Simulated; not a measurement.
# O4Ni2Na2, PBE +U: a self-consistent calculation at fixed positions

Program: an electronic-structure code (development build), plane waves with its own PAW datasets. The cell matches entry 4124638 of the Crystallography Open Database, at 0.970 times its volume per atom.

## Input

Lengths are in Å, energies in eV and positions fractional. Keys for the starting density, mixing and convergence are left out.

```yaml
crystal:
  lattice:
    - [2.63759278, 1.41529369, 0.0]
    - [2.63759278, -1.41529369, 0.0]
    - [3.87505433, 0.0, -10.36430455]
  atoms:
    - { symbol: O, position: [0.278, 0.278, 0.1025] }
    - { symbol: O, position: [0.278, 0.278, 0.6025] }
    - { symbol: O, position: [0.722, 0.722, 0.3975] }
    - { symbol: O, position: [0.722, 0.722, 0.8975] }
    - { symbol: Ni, position: [0.0, 0.0, 0.0], spin: 2.0 }
    - { symbol: Ni, position: [0.0, 0.0, 0.5], spin: -2.0 }
    - { symbol: Na, position: [0.5, 0.5, 0.25] }
    - { symbol: Na, position: [0.5, 0.5, 0.75] }
kpoints:
  mp_grid: { grid: [7, 7, 2], shift: [0.5, 0.5, 0.0] }
magnetization:
  spin_polarized: true
scf:
  occupations: { method: cold, width: 0.0204 }
hamiltonian:
  pseudopotentials: { kind: paw }
  xc: pbe
  hubbard: { projectors: atomic, sites: [{ species: Ni, l: d, u_eff: 1.25 }] }
basis:
  ecutwfc: 420
```

## Result

- Free energy: -16919.9421 eV per cell, -2114.9928 eV per atom (its zero depends on the PAW datasets)
- Energy extrapolated to zero smearing: -16919.9421 eV per cell
- Valence electrons: 78
- k-points at the start of the run: 32
- Spin: collinear
- Total spin moment of the cell: about 0.0 μB

Electrons near each atom are the smooth valence density's integral over a sphere (radii in Å: O 0.95, Ni 1.38, Na 1.40). The spheres may overlap, only waves up to 11 Å⁻¹ are summed, and the values aren't ionic charges. The spin moments are the program's own, from other spheres that don't overlap.

| Atom | Electrons | Spin moment, μB |
|---|---|---|
| O 1 | 5.66 | 0.10 |
| O 2 | 5.66 | -0.10 |
| O 3 | 5.66 | -0.10 |
| O 4 | 5.66 | 0.10 |
| Ni 5 | 18.26 | 0.75 |
| Ni 6 | 18.26 | -0.75 |
| Na 7 | 8.69 | 0.00 |
| Na 8 | 8.69 | 0.00 |

Long-wave Fourier components of the smooth valence density, as its integral over the cell times exp(-iG·r), in electrons:

| h k l | d, Å | Re | Im |
|---|---|---|---|
| 0 0 2 | 5.182 | 22.4 | 0.00 |
| 1 1 2 | 2.614 | 13.6 | 0.00 |
| 0 0 4 | 2.591 | 23.8 | 0.00 |
| 1 1 0 | 2.471 | 22.0 | 0.00 |
| 1 0 0 | 2.456 | 9.38 | 0.00 |
| 0 1 0 | 2.456 | 9.38 | 0.00 |
| 0 1 2 | 2.386 | 20.9 | 0.00 |
| 1 0 2 | 2.386 | 20.9 | 0.00 |
| 1 1 4 | 2.217 | 47.3 | 0.00 |
| 1 0 -2 | 2.083 | 44.1 | 0.00 |
| 0 1 -2 | 2.083 | 44.1 | 0.00 |
| 1 1 -2 | 1.977 | 3.27 | 0.00 |
| 0 1 4 | 1.961 | 5.73 | 0.00 |
| 1 0 4 | 1.961 | 5.73 | 0.00 |

This state isn't known to be the ground state.
